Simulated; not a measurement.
# Si8Pr4, r2SCAN: a self-consistent calculation at fixed positions

Program: an electronic-structure code (development build), plane waves with its own PAW datasets. The cell matches entry 1534310 of the Crystallography Open Database, at 1.022 times its volume per atom.

## Input

Lengths are in Å, energies in eV and positions fractional. Keys for the starting density, mixing and convergence are left out.

```yaml
crystal:
  lattice:
    - [0.0, 0.0, 13.76741274]
    - [4.17755874, 0.0, 0.0]
    - [0.0, 4.17755874, 0.0]
  atoms:
    - { symbol: Si, position: [0.4167, 0.0, 0.0], spin: 0.0 }
    - { symbol: Si, position: [0.9167, 0.5, 0.5], spin: 0.0 }
    - { symbol: Si, position: [0.1667, 0.5, 0.0], spin: 0.0 }
    - { symbol: Si, position: [0.6667, 0.0, 0.5], spin: 0.0 }
    - { symbol: Si, position: [0.3333, 0.5, 0.0], spin: 0.0 }
    - { symbol: Si, position: [0.8333, 0.0, 0.5], spin: 0.0 }
    - { symbol: Si, position: [0.0833, 0.5, 0.5], spin: 0.0 }
    - { symbol: Si, position: [0.5833, 0.0, 0.0], spin: 0.0 }
    - { symbol: Pr, position: [0.0, 0.0, 0.0], spin: 2.0 }
    - { symbol: Pr, position: [0.5, 0.5, 0.5], spin: 2.0 }
    - { symbol: Pr, position: [0.25, 0.0, 0.5], spin: 2.0 }
    - { symbol: Pr, position: [0.75, 0.5, 0.0], spin: 2.0 }
kpoints:
  mp_grid: { grid: [2, 4, 4], shift: [0.5, 0.5, 0.5] }
magnetization:
  spin_polarized: true
scf:
  occupations: { method: fermi_dirac, width: 0.1098 }
hamiltonian:
  pseudopotentials: { kind: paw }
  xc: r2scan
basis:
  ecutwfc: 500
```

## Result

- Free energy: -32915.6987 eV per cell, -2742.9749 eV per atom (its zero depends on the PAW datasets)
- Energy extrapolated to zero smearing: -32915.4176 eV per cell
- Valence electrons: 84
- k-points at the start of the run: 16 (the crystal's symmetry wasn't imposed)
- Spin: collinear
- Total spin moment of the cell: about 10.0 μB

Electrons near each atom are the smooth valence density's integral over a sphere (radii in Å: Si 1.40, Pr 1.40). The spheres may overlap, only waves up to 11 Å⁻¹ are summed, and the values aren't ionic charges. The spin moments are the program's own, from other spheres that don't overlap.

| Atom | Electrons | Spin moment, μB |
|---|---|---|
| Si 1 | 3.63 | 0.00 |
| Si 2 | 3.63 | 0.00 |
| Si 3 | 3.63 | 0.00 |
| Si 4 | 3.63 | 0.00 |
| Si 5 | 3.63 | 0.00 |
| Si 6 | 3.63 | 0.00 |
| Si 7 | 3.63 | 0.00 |
| Si 8 | 3.63 | 0.00 |
| Pr 9 | 10.53 | 2.25 |
| Pr 10 | 10.53 | 2.25 |
| Pr 11 | 10.53 | 2.25 |
| Pr 12 | 10.53 | 2.25 |

Long-wave Fourier components of the smooth valence density, as its integral over the cell times exp(-iG·r), in electrons:

| h k l | d, Å | Re | Im |
|---|---|---|---|
| 1 0 1 | 3.998 | 8.89 | 8.86 |
| 1 0 -1 | 3.998 | 8.89 | 8.86 |
| 1 1 0 | 3.998 | 8.86 | -8.89 |
| 1 -1 0 | 3.998 | 8.86 | -8.89 |
| 4 0 0 | 3.442 | 20.7 | -0.01 |
| 3 0 1 | 3.089 | 11.6 | -11.6 |
| 3 0 -1 | 3.089 | 11.6 | -11.6 |
| 3 1 0 | 3.089 | 11.6 | 11.6 |
| 3 -1 0 | 3.089 | 11.6 | 11.6 |
| 2 1 1 | 2.715 | 22.4 | -0.02 |
| 2 1 -1 | 2.715 | 22.4 | -0.02 |
| 2 -1 1 | 2.715 | 22.4 | -0.02 |
| 2 -1 -1 | 2.715 | 22.4 | -0.02 |
| 5 0 1 | 2.299 | 8.14 | 8.12 |

This state isn't known to be the ground state. An open f shell has many self-consistent states, and a run often ends in a higher one.
